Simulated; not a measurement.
# Ru4Cu4Hg4Se4, r2SCAN: a self-consistent calculation at fixed positions

Program: an electronic-structure code (development build), plane waves with its own PAW datasets. The cell is a known structure type with other elements put in, at an estimated volume. It was generated, and needn't be a real material.

## Input

Lengths are in Å, energies in eV and positions fractional. Keys for the starting density, mixing and convergence are left out.

```yaml
crystal:
  lattice:
    - [6.555214, 0.0, 0.0]
    - [0.0, 7.615773, 0.0]
    - [0.0, 0.0, 6.382262]
  atoms:
    - { symbol: Ru, position: [0.1095, 0.1548, 0.3008] }
    - { symbol: Ru, position: [0.8905, 0.8452, 0.8008] }
    - { symbol: Ru, position: [0.3905, 0.6548, 0.8008] }
    - { symbol: Ru, position: [0.6095, 0.3452, 0.3008] }
    - { symbol: Cu, position: [0.4189, 0.1336, 0.3874] }
    - { symbol: Cu, position: [0.5811, 0.8664, 0.8874] }
    - { symbol: Cu, position: [0.0811, 0.6336, 0.8874] }
    - { symbol: Cu, position: [0.9189, 0.3664, 0.3874] }
    - { symbol: Hg, position: [0.0283, 0.0423, 0.0] }
    - { symbol: Hg, position: [0.9717, 0.9577, 0.5] }
    - { symbol: Hg, position: [0.4717, 0.5423, 0.5] }
    - { symbol: Hg, position: [0.5283, 0.4577, 0.0] }
    - { symbol: Se, position: [0.4069, 0.1287, 0.7765] }
    - { symbol: Se, position: [0.5931, 0.8713, 0.2765] }
    - { symbol: Se, position: [0.0931, 0.6287, 0.2765] }
    - { symbol: Se, position: [0.9069, 0.3713, 0.7765] }
kpoints:
  mp_grid: { grid: [3, 3, 3], shift: [0.0, 0.0, 0.5] }
magnetization:
  spin_polarized: false
scf:
  occupations: { method: fermi_dirac, width: 0.1197 }
  lower_state_search: "off"
hamiltonian:
  pseudopotentials: { kind: paw }
  xc: r2scan
basis:
  ecutwfc: 500
```

## Result

- Free energy: -127281.0984 eV per cell, -7955.0687 eV per atom (its zero depends on the PAW datasets)
- Energy extrapolated to zero smearing: -127280.7039 eV per cell
- Valence electrons: 284
- k-points at the start of the run: 8
- Spin: not polarised

Electrons near each atom are the smooth valence density's integral over a sphere (radii in Å: Ru 1.40, Cu 1.40, Hg 1.40, Se 1.40). The spheres may overlap, only waves up to 11 Å⁻¹ are summed, and the values aren't ionic charges.

| Atom | Electrons |
|---|---|
| Ru 1 | 16.26 |
| Ru 2 | 16.26 |
| Ru 3 | 16.26 |
| Ru 4 | 16.26 |
| Cu 5 | 19.40 |
| Cu 6 | 19.40 |
| Cu 7 | 19.40 |
| Cu 8 | 19.40 |
| Hg 9 | 19.38 |
| Hg 10 | 19.38 |
| Hg 11 | 19.38 |
| Hg 12 | 19.38 |
| Se 13 | 14.92 |
| Se 14 | 14.92 |
| Se 15 | 14.92 |
| Se 16 | 14.92 |

Long-wave Fourier components of the smooth valence density, as its integral over the cell times exp(-iG·r), in electrons:

| h k l | d, Å | Re | Im |
|---|---|---|---|
| 1 1 0 | 4.968 | 14.7 | 0.00 |
| 1 -1 0 | 4.968 | 14.7 | 0.00 |
| 0 1 1 | 4.892 | -34.9 | 28.1 |
| 0 1 -1 | 4.892 | 34.9 | 28.1 |
| 1 1 1 | 3.920 | -10.7 | 7.80 |
| 1 1 -1 | 3.920 | 10.7 | 7.80 |
| 1 -1 1 | 3.920 | -10.7 | 7.80 |
| 1 -1 -1 | 3.920 | 10.7 | 7.80 |
| 0 2 0 | 3.808 | 24.7 | 0.00 |
| 1 2 0 | 3.293 | -84.1 | 0.00 |
| 1 -2 0 | 3.293 | 84.1 | 0.00 |
| 2 0 0 | 3.278 | 108 | 0.00 |
| 0 0 2 | 3.191 | -13.9 | 97.9 |
| 2 1 0 | 3.011 | 29.8 | 0.00 |

This state isn't known to be the ground state.
